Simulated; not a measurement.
# F6Rb3Cr, a composed functional: a self-consistent calculation at fixed positions

Program: an electronic-structure code (development build), plane waves with its own PAW datasets. The cell is a crystal's, with a point defect. It was generated, and needn't be a real material.

## Input

Lengths are in Å, energies in eV and positions fractional. Keys for the starting density, mixing and convergence are left out.

```yaml
crystal:
  lattice:
    - [0.046411, 4.515927, 4.503025]
    - [4.450882, 0.137105, 4.41233]
    - [4.586408, 4.560759, 0.001579]
  atoms:
    - { symbol: F, position: [0.836626, 0.189233, 0.210697] }
    - { symbol: F, position: [0.274227, 0.768145, 0.173591] }
    - { symbol: F, position: [0.186831, 0.765894, 0.80348] }
    - { symbol: F, position: [0.76612, 0.204678, 0.78651] }
    - { symbol: F, position: [0.207773, 0.243902, 0.776151] }
    - { symbol: F, position: [0.733235, 0.843586, 0.231737] }
    - { symbol: Rb, position: [0.275127, 0.258988, 0.230022] }
    - { symbol: Rb, position: [0.777592, 0.755471, 0.719038] }
    - { symbol: Rb, position: [0.495803, 0.482502, 0.534441] }
    - { symbol: Cr, position: [0.021037, 0.021761, 0.964437] }
kpoints:
  mp_grid: { grid: [4, 4, 4], shift: [0.0, 0.5, 0.0] }
magnetization:
  spin_polarized: false
scf:
  occupations: { method: fermi_dirac }
  lower_state_search: "off"
hamiltonian:
  pseudopotentials: { kind: paw }
  xc: { exchange: { slater: 0.43, rpw86: 0.57 }, correlation: pbe }
basis:
  ecutwfc: 420
```

## Result

- Free energy: -17862.3004 eV per cell, -1786.2300 eV per atom (its zero depends on the PAW datasets)
- Energy extrapolated to zero smearing: -17862.0965 eV per cell
- Valence electrons: 83
- k-points at the start of the run: 32
- Spin: not polarised

Electrons near each atom are the smooth valence density's integral over a sphere (radii in Å: F 0.96, Rb 1.40, Cr 1.40). The spheres may overlap, only waves up to 11 Å⁻¹ are summed, and the values aren't ionic charges.

| Atom | Electrons |
|---|---|
| F 1 | 6.68 |
| F 2 | 6.65 |
| F 3 | 6.69 |
| F 4 | 6.69 |
| F 5 | 6.73 |
| F 6 | 6.65 |
| Rb 7 | 7.43 |
| Rb 8 | 7.43 |
| Rb 9 | 7.59 |
| Cr 10 | 14.11 |

Long-wave Fourier components of the smooth valence density, as its integral over the cell times exp(-iG·r), in electrons:

| h k l | d, Å | Re | Im |
|---|---|---|---|
| 1 1 1 | 5.236 | 11.3 | -0.20 |
| 0 0 1 | 5.233 | 14.6 | 4.17 |
| 1 0 0 | 5.165 | 11.7 | -1.87 |
| 0 1 0 | 5.026 | 14.4 | -2.62 |
| 0 1 1 | 4.492 | 18.7 | -3.22 |
| 1 0 1 | 4.466 | 18.0 | 0.51 |
| 1 1 0 | 4.455 | 18.1 | 1.78 |
| 1 1 2 | 3.234 | 13.5 | -2.11 |
| 1 0 -1 | 3.196 | 13.0 | -9.87 |
| 2 1 1 | 3.188 | 11.1 | -4.67 |
| 1 2 1 | 3.131 | 14.2 | 1.34 |
| 0 1 -1 | 3.121 | 13.2 | 1.27 |
| 1 -1 0 | 3.104 | 13.1 | 7.66 |
| 0 1 2 | 2.746 | 2.13 | 5.41 |

This state isn't known to be the ground state.
